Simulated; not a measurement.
# Ni2Cr4S8, PBE: a self-consistent calculation at fixed positions

Program: an electronic-structure code (development build), plane waves with its own PAW datasets. The cell is strained, with displaced atoms. It was generated, and needn't be a real material.

## Input

Lengths are in Å, energies in eV and positions fractional. Keys for the starting density, mixing and convergence are left out.

```yaml
crystal:
  lattice:
    - [0.000707, 6.972232, -0.036868]
    - [5.988217, 0.000614, 0.018655]
    - [-2.908523, 1.772779, -5.626991]
  atoms:
    - { symbol: Ni, position: [0.232269, 0.463788, 0.956428] }
    - { symbol: Ni, position: [0.73093, 0.512917, 0.997713] }
    - { symbol: Cr, position: [0.115756, 0.789488, 0.497124] }
    - { symbol: Cr, position: [0.619321, 0.77084, 0.54519] }
    - { symbol: Cr, position: [0.378051, 0.197973, 0.454921] }
    - { symbol: Cr, position: [0.925326, 0.217662, 0.418173] }
    - { symbol: S, position: [0.440321, 0.423428, 0.212191] }
    - { symbol: S, position: [0.949201, 0.496231, 0.256383] }
    - { symbol: S, position: [0.039209, 0.492829, 0.720433] }
    - { symbol: S, position: [0.54489, 0.564107, 0.776157] }
    - { symbol: S, position: [0.217069, 0.934494, 0.219509] }
    - { symbol: S, position: [0.722774, 0.937644, 0.235852] }
    - { symbol: S, position: [0.306333, 0.069325, 0.741468] }
    - { symbol: S, position: [0.789773, 0.063574, 0.759641] }
kpoints:
  mp_grid: { grid: [3, 4, 3], shift: [0.5, 0.0, 0.0] }
magnetization:
  spin_polarized: false
scf:
  occupations: { method: fermi_dirac }
  lower_state_search: "off"
hamiltonian:
  pseudopotentials: { kind: paw }
  xc: pbe
basis:
  ecutwfc: 420
```

## Result

- Free energy: -32410.3153 eV per cell, -2315.0225 eV per atom (its zero depends on the PAW datasets)
- Energy extrapolated to zero smearing: -32409.9733 eV per cell
- Valence electrons: 140
- k-points at the start of the run: 19
- Spin: not polarised

Electrons near each atom are the smooth valence density's integral over a sphere (radii in Å: Ni 1.38, Cr 1.40, S 1.32). The spheres may overlap, only waves up to 11 Å⁻¹ are summed, and the values aren't ionic charges.

| Atom | Electrons |
|---|---|
| Ni 1 | 17.86 |
| Ni 2 | 17.73 |
| Cr 3 | 13.32 |
| Cr 4 | 13.33 |
| Cr 5 | 13.43 |
| Cr 6 | 13.49 |
| S 7 | 5.27 |
| S 8 | 5.46 |
| S 9 | 5.39 |
| S 10 | 5.33 |
| S 11 | 5.50 |
| S 12 | 5.35 |
| S 13 | 5.54 |
| S 14 | 5.31 |

Long-wave Fourier components of the smooth valence density, as the integral over the cell of the density times exp(-iG·r), in electrons:

| h k l | d, Å | Re | Im |
|---|---|---|---|
| 1 0 0 | 6.638 | 2.03 | -2.77 |
| 0 0 1 | 5.608 | -11.9 | -1.46 |
| 0 1 0 | 5.309 | -21.7 | -2.72 |
| 0 1 -1 | 5.256 | -33.3 | 2.72 |
| 1 0 1 | 5.127 | -2.56 | -1.74 |
| 1 1 0 | 4.466 | -9.26 | -4.93 |
| 1 -1 1 | 4.450 | -3.28 | 3.38 |
| 1 -1 0 | 3.886 | 7.92 | 0.09 |
| 1 1 -1 | 3.855 | 1.99 | 6.58 |
| 1 0 -1 | 3.755 | -5.08 | 8.58 |
| 2 0 1 | 3.339 | -23.5 | -9.07 |
| 2 0 0 | 3.319 | -20.1 | -6.37 |
| 1 1 1 | 3.218 | -1.68 | -2.50 |
| 0 1 1 | 3.189 | -41.7 | -8.72 |

This state isn't known to be the ground state. Spin polarisation was switched off, and a magnetic state may lie much lower.
